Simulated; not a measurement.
# SiLiGa, a composed functional: a self-consistent calculation at fixed positions

Program: an electronic-structure code (development build), plane waves with its own PAW datasets. The cell is a slab in vacuum. It was generated, and needn't be a real material.

## Input

Lengths are in Å, energies in eV and positions fractional. Keys for the starting density, mixing and convergence are left out.

```yaml
crystal:
  lattice:
    - [4.291863, 0.0, 0.0]
    - [2.16029, -3.639537, 0.0]
    - [0.0, 0.0, 14.521851]
  atoms:
    - { symbol: Si, position: [0.767136, 0.74882, 0.166691] }
    - { symbol: Li, position: [0.058231, 0.014368, 0.069253] }
    - { symbol: Ga, position: [0.348454, 0.493483, 0.134061] }
kpoints:
  mp_grid: { grid: [5, 5, 1], shift: [0.5, 0.5, 0.0] }
magnetization:
  spin_polarized: false
scf:
  occupations: { method: fermi_dirac, width: 0.148 }
  lower_state_search: "off"
hamiltonian:
  pseudopotentials: { kind: paw }
  xc: { exchange: { b88: 0.87, pbe: 0.13 }, correlation: pbe }
basis:
  ecutwfc: 420
```

## Result

- Free energy: -4633.2306 eV per cell, -1544.4102 eV per atom (its zero depends on the PAW datasets)
- Energy extrapolated to zero smearing: -4633.2160 eV per cell
- Valence electrons: 20
- k-points at the start of the run: 13
- Spin: not polarised

Electrons near each atom are the smooth valence density's integral over a sphere (radii in Å: Si 1.40, Li 1.40, Ga 1.40). The spheres may overlap, only waves up to 11 Å⁻¹ are summed, and the values aren't ionic charges.

| Atom | Electrons |
|---|---|
| Si 1 | 3.22 |
| Li 2 | 2.86 |
| Ga 3 | 12.21 |

Long-wave Fourier components of the smooth valence density, as its integral over the cell times exp(-iG·r), in electrons:

| h k l | d, Å | Re | Im |
|---|---|---|---|
| 0 0 1 | 14.522 | 13.0 | -14.1 |
| 0 0 2 | 7.261 | -1.32 | -16.8 |
| 0 0 3 | 4.841 | -10.9 | -8.74 |
| 1 1 0 | 3.703 | 5.54 | 7.79 |
| 1 0 0 | 3.691 | -3.76 | -7.15 |
| 0 1 0 | 3.639 | -8.02 | 1.15 |
| 0 0 4 | 3.631 | -11.0 | 1.53 |
| 1 1 1 | 3.589 | 10.3 | 1.49 |
| 1 1 -1 | 3.589 | -1.62 | 8.32 |
| 1 0 1 | 3.577 | -7.01 | -1.86 |
| 1 0 -1 | 3.577 | 2.83 | -8.47 |
| 0 1 1 | 3.530 | -3.83 | 6.92 |
| 0 1 -1 | 3.530 | -5.82 | -6.04 |
| 1 1 2 | 3.299 | 8.58 | -6.79 |

This state isn't known to be the ground state.
